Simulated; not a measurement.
# Pb2Ga4Zr2S8, PBE: a self-consistent calculation at fixed positions

Program: an electronic-structure code (development build), plane waves with its own PAW datasets. The cell is a known structure type with other elements put in, then strained and with its atoms displaced. It was generated, and needn't be a real material.

## Input

Lengths are in Å, energies in eV and positions fractional. Keys for the starting density, mixing and convergence are left out.

```yaml
crystal:
  lattice:
    - [0.0269, 7.807596, -0.039831]
    - [7.36192, -3.878491, 0.089886]
    - [2.049969, 0.038169, -6.021791]
  atoms:
    - { symbol: Pb, position: [0.637008, 0.988543, 0.692133] }
    - { symbol: Pb, position: [0.37395, 0.005981, 0.250613] }
    - { symbol: Ga, position: [0.620499, 0.531006, 0.734366] }
    - { symbol: Ga, position: [0.160082, 0.5285, 0.722325] }
    - { symbol: Ga, position: [0.345511, 0.508846, 0.222583] }
    - { symbol: Ga, position: [0.888591, 0.507511, 0.240396] }
    - { symbol: Zr, position: [0.130939, 0.982018, 0.772079] }
    - { symbol: Zr, position: [0.879013, 0.993963, 0.254542] }
    - { symbol: S, position: [0.1838, 0.17296, 0.055511] }
    - { symbol: S, position: [0.036145, 0.829291, 0.522623] }
    - { symbol: S, position: [0.81391, 0.853833, 0.97443] }
    - { symbol: S, position: [0.991438, 0.216857, 0.486955] }
    - { symbol: S, position: [0.502411, 0.212487, 0.46972] }
    - { symbol: S, position: [0.236539, 0.753627, 0.97688] }
    - { symbol: S, position: [0.508043, 0.745185, 0.518658] }
    - { symbol: S, position: [0.77115, 0.200383, 0.00062] }
kpoints:
  mp_grid: { grid: [3, 3, 3], shift: [0.5, 0.5, 0.5] }
magnetization:
  spin_polarized: false
scf:
  occupations: { method: cold, width: 0.1138 }
  lower_state_search: "off"
hamiltonian:
  pseudopotentials: { kind: paw }
  xc: pbe
basis:
  ecutwfc: 420
```

## Result

- Free energy: -54535.5237 eV per cell, -3408.4702 eV per atom (its zero depends on the PAW datasets)
- Energy extrapolated to zero smearing: -54535.5237 eV per cell
- Valence electrons: 152
- k-points at the start of the run: 14
- Spin: not polarised

Electrons near each atom are the smooth valence density's integral over a sphere (radii in Å: Pb 1.40, Ga 1.40, Zr 1.40, S 1.32). The spheres may overlap, only waves up to 11 Å⁻¹ are summed, and the values aren't ionic charges.

| Atom | Electrons |
|---|---|
| Pb 1 | 12.23 |
| Pb 2 | 12.18 |
| Ga 3 | 11.65 |
| Ga 4 | 11.68 |
| Ga 5 | 11.60 |
| Ga 6 | 11.59 |
| Zr 7 | 10.28 |
| Zr 8 | 10.42 |
| S 9 | 5.58 |
| S 10 | 5.63 |
| S 11 | 5.63 |
| S 12 | 5.40 |
| S 13 | 5.42 |
| S 14 | 5.40 |
| S 15 | 5.54 |
| S 16 | 5.32 |

Long-wave Fourier components of the smooth valence density, as its integral over the cell times exp(-iG·r), in electrons:

| h k l | d, Å | Re | Im |
|---|---|---|---|
| 0 1 0 | 7.004 | 9.42 | 6.84 |
| 1 0 0 | 6.829 | 3.17 | -4.32 |
| 1 -1 0 | 6.810 | -0.70 | 6.65 |
| 0 0 1 | 6.041 | -3.66 | -1.18 |
| 0 1 1 | 5.506 | -10.3 | -1.06 |
| 1 0 1 | 4.938 | 2.61 | -6.92 |
| 1 -1 -1 | 4.880 | 6.51 | -4.84 |
| 1 -1 1 | 4.228 | -1.31 | 1.25 |
| 1 0 -1 | 4.200 | 10.1 | 0.36 |
| 1 1 0 | 4.013 | 3.99 | 4.07 |
| 1 -2 0 | 4.002 | 2.23 | -6.85 |
| 0 1 -1 | 3.997 | 8.22 | 0.42 |
| 2 -1 0 | 3.904 | -0.03 | 1.26 |
| 1 1 1 | 3.868 | 1.81 | 5.85 |

This state isn't known to be the ground state.
